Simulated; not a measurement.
# K2H2Te4, r2SCAN: a self-consistent calculation at fixed positions

Program: an electronic-structure code (development build), plane waves with its own PAW datasets. The cell is a known structure type with other elements put in, at an estimated volume. It was generated, and needn't be a real material.

## Input

Lengths are in Å, energies in eV and positions fractional. Keys for the starting density, mixing and convergence are left out.

```yaml
crystal:
  lattice:
    - [-4.095359, 4.095359, 3.482818]
    - [4.095359, -4.095359, 3.482818]
    - [4.095359, 4.095359, -3.482818]
  atoms:
    - { symbol: K, position: [0.25, 0.25, 0.0] }
    - { symbol: K, position: [0.75, 0.75, 0.0] }
    - { symbol: H, position: [0.75, 0.25, 0.5] }
    - { symbol: H, position: [0.25, 0.75, 0.5] }
    - { symbol: Te, position: [0.17544, 0.32456, 0.5] }
    - { symbol: Te, position: [0.32456, 0.82456, 0.14912] }
    - { symbol: Te, position: [0.82456, 0.67544, 0.5] }
    - { symbol: Te, position: [0.67544, 0.17544, 0.85088] }
kpoints:
  mp_grid: { grid: [4, 4, 3], shift: [0.5, 0.5, 0.5] }
magnetization:
  spin_polarized: false
scf:
  occupations: { method: cold, width: 0.0762 }
  lower_state_search: "off"
hamiltonian:
  pseudopotentials: { kind: paw }
  xc: r2scan
basis:
  ecutwfc: 500
```

## Result

- Free energy: -31094.1167 eV per cell, -3886.7646 eV per atom (its zero depends on the PAW datasets)
- Energy extrapolated to zero smearing: -31094.1174 eV per cell
- Valence electrons: 84
- k-points at the start of the run: 16
- Spin: not polarised

Electrons near each atom are the smooth valence density's integral over a sphere (radii in Å: K 1.40, H 0.66, Te 1.40). The spheres may overlap, only waves up to 11 Å⁻¹ are summed, and the values aren't ionic charges.

| Atom | Electrons |
|---|---|
| K 1 | 7.87 |
| K 2 | 7.87 |
| H 3 | 0.44 |
| H 4 | 0.44 |
| Te 5 | 13.90 |
| Te 6 | 13.90 |
| Te 7 | 13.90 |
| Te 8 | 13.90 |

Long-wave Fourier components of the smooth valence density, as its integral over the cell times exp(-iG·r), in electrons:

| h k l | d, Å | Re | Im |
|---|---|---|---|
| 1 -1 0 | 5.792 | 1.95 | 0.00 |
| 0 0 1 | 5.792 | 1.95 | 0.00 |
| 1 -1 -1 | 4.095 | -13.6 | 0.00 |
| 1 -1 1 | 4.095 | -13.6 | 0.00 |
| 1 1 -1 | 3.483 | 29.5 | 0.00 |
| 0 1 1 | 3.242 | 28.6 | 0.00 |
| 1 -2 0 | 3.242 | -28.6 | 0.00 |
| 2 -1 -1 | 3.242 | -28.6 | 0.00 |
| 0 1 -2 | 3.242 | -28.6 | 0.00 |
| 1 0 1 | 3.242 | -28.6 | 0.00 |
| 1 0 -2 | 3.242 | 28.6 | 0.00 |
| 1 -2 1 | 3.242 | 28.6 | 0.00 |
| 2 -1 0 | 3.242 | 28.6 | 0.00 |
| 0 2 -1 | 2.985 | -16.4 | 0.00 |

This state isn't known to be the ground state.
